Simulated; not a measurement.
# K2Li2S2O8, LDA: a self-consistent calculation at fixed positions

Program: an electronic-structure code (development build), plane waves with its own PAW datasets. The cell is a slab in vacuum. It was generated, and needn't be a real material.

## Input

Lengths are in Å, energies in eV and positions fractional. Keys for the starting density, mixing and convergence are left out.

```yaml
crystal:
  lattice:
    - [5.37576, 0.0, 0.0]
    - [2.714032, -4.638696, 0.0]
    - [0.0, 0.0, 19.149267]
  atoms:
    - { symbol: K, position: [0.998953, 0.996356, 0.043689] }
    - { symbol: K, position: [0.993733, 0.999967, 0.274299] }
    - { symbol: Li, position: [0.323065, 0.332674, 0.188661] }
    - { symbol: Li, position: [0.652883, 0.666349, 0.41699] }
    - { symbol: S, position: [0.325381, 0.330763, 0.370695] }
    - { symbol: S, position: [0.644711, 0.675886, 0.137703] }
    - { symbol: O, position: [0.335102, 0.325658, 0.295634] }
    - { symbol: O, position: [0.647222, 0.684428, 0.062596] }
    - { symbol: O, position: [0.067071, 0.359222, 0.39593] }
    - { symbol: O, position: [0.421796, 0.938294, 0.164208] }
    - { symbol: O, position: [0.355809, 0.574004, 0.395264] }
    - { symbol: O, position: [0.926968, 0.64761, 0.163204] }
    - { symbol: O, position: [0.580984, 0.051141, 0.394237] }
    - { symbol: O, position: [0.636356, 0.430254, 0.161261] }
kpoints:
  mp_grid: { grid: [4, 4, 1], shift: [0.0, 0.0, 0.0] }
magnetization:
  spin_polarized: false
scf:
  occupations: { method: fermi_dirac }
  lower_state_search: "off"
hamiltonian:
  pseudopotentials: { kind: paw }
  xc: lda
basis:
  ecutwfc: 420
```

## Result

- Free energy: -9581.5667 eV per cell, -684.3976 eV per atom (its zero depends on the PAW datasets)
- Energy extrapolated to zero smearing: -9581.5666 eV per cell
- Valence electrons: 84
- k-points at the start of the run: 10
- Spin: not polarised

Electrons near each atom are the smooth valence density's integral over a sphere (radii in Å: K 1.40, Li 1.40, S 1.32, O 0.95). The spheres may overlap, only waves up to 11 Å⁻¹ are summed, and the values aren't ionic charges.

| Atom | Electrons |
|---|---|
| K 1 | 7.76 |
| K 2 | 7.78 |
| Li 3 | 3.22 |
| Li 4 | 3.11 |
| S 5 | 10.71 |
| S 6 | 10.91 |
| O 7 | 5.99 |
| O 8 | 5.97 |
| O 9 | 6.03 |
| O 10 | 6.04 |
| O 11 | 5.93 |
| O 12 | 5.87 |
| O 13 | 5.89 |
| O 14 | 6.01 |

Long-wave Fourier components of the smooth valence density, as its integral over the cell times exp(-iG·r), in electrons:

| h k l | d, Å | Re | Im |
|---|---|---|---|
| 0 0 1 | 19.149 | 4.23 | -58.4 |
| 0 0 2 | 9.575 | -7.08 | -0.90 |
| 0 0 3 | 6.383 | 1.87 | -24.5 |
| 0 0 4 | 4.787 | -21.6 | 5.88 |
| 1 1 0 | 4.663 | -5.07 | -0.07 |
| 1 0 0 | 4.640 | -5.55 | -0.47 |
| 0 1 0 | 4.639 | -3.29 | 1.03 |
| 1 1 1 | 4.530 | 7.91 | -7.74 |
| 1 1 -1 | 4.530 | 3.08 | -17.4 |
| 1 0 1 | 4.509 | 1.46 | 17.2 |
| 1 0 -1 | 4.509 | 6.76 | 7.50 |
| 0 1 1 | 4.508 | 3.48 | 16.5 |
| 0 1 -1 | 4.508 | 7.34 | 9.53 |
| 1 1 2 | 4.192 | -14.3 | -8.44 |

This state isn't known to be the ground state.
